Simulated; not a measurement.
# Ni3Zn, r2SCAN: a self-consistent calculation at fixed positions

Program: an electronic-structure code (development build), plane waves with its own PAW datasets. The cell is a crystal's, with a point defect. It was generated, and needn't be a real material.

## Input

Lengths are in Å, energies in eV and positions fractional. Keys for the starting density, mixing and convergence are left out.

```yaml
crystal:
  lattice:
    - [3.866518, 2.202503, -0.004992]
    - [-1.299924, 2.221703, -0.003536]
    - [-0.00115, -0.007112, 4.067467]
  atoms:
    - { symbol: Ni, position: [0.178652, 0.511098, 0.239099] }
    - { symbol: Ni, position: [0.662313, 0.962236, 0.243314] }
    - { symbol: Ni, position: [0.347236, 0.005787, 0.73242] }
    - { symbol: Zn, position: [0.827795, 0.488109, 0.746147] }
kpoints:
  mp_grid: { grid: [4, 7, 5], shift: [0.5, 0.0, 0.0] }
magnetization:
  spin_polarized: false
scf:
  occupations: { method: gaussian, width: 0.031 }
  lower_state_search: "off"
hamiltonian:
  pseudopotentials: { kind: paw }
  xc: r2scan
basis:
  ecutwfc: 500
```

## Result

- Free energy: -20861.5617 eV per cell, -5215.3904 eV per atom (its zero depends on the PAW datasets)
- Energy extrapolated to zero smearing: -20861.5598 eV per cell
- Valence electrons: 66
- k-points at the start of the run: 70
- Spin: not polarised

Electrons near each atom are the smooth valence density's integral over a sphere (radii in Å: Ni 1.38, Zn 1.40). The spheres may overlap, only waves up to 11 Å⁻¹ are summed, and the values aren't ionic charges.

| Atom | Electrons |
|---|---|
| Ni 1 | 17.80 |
| Ni 2 | 17.85 |
| Ni 3 | 17.84 |
| Zn 4 | 11.70 |

Long-wave Fourier components of the smooth valence density, as its integral over the cell times exp(-iG·r), in electrons:

| h k l | d, Å | Re | Im |
|---|---|---|---|
| 1 0 0 | 4.449 | -5.74 | -4.79 |
| 0 0 1 | 4.067 | -0.23 | -5.67 |
| 1 0 -1 | 3.006 | -2.13 | 3.28 |
| 1 0 1 | 2.999 | 3.88 | -1.88 |
| 0 1 0 | 2.574 | 4.53 | 2.80 |
| 1 -1 0 | 2.239 | -19.1 | 5.32 |
| 2 0 0 | 2.225 | -20.0 | -2.61 |
| 1 1 0 | 2.217 | -21.9 | 3.17 |
| 0 1 -1 | 2.178 | -5.71 | -4.38 |
| 0 1 1 | 2.172 | 2.94 | 4.82 |
| 0 0 2 | 2.034 | -37.9 | -4.98 |
| 1 -1 1 | 1.963 | 32.8 | 1.46 |
| 1 -1 -1 | 1.961 | -32.4 | 2.75 |
| 2 0 -1 | 1.954 | 31.7 | -6.18 |

This state isn't known to be the ground state.
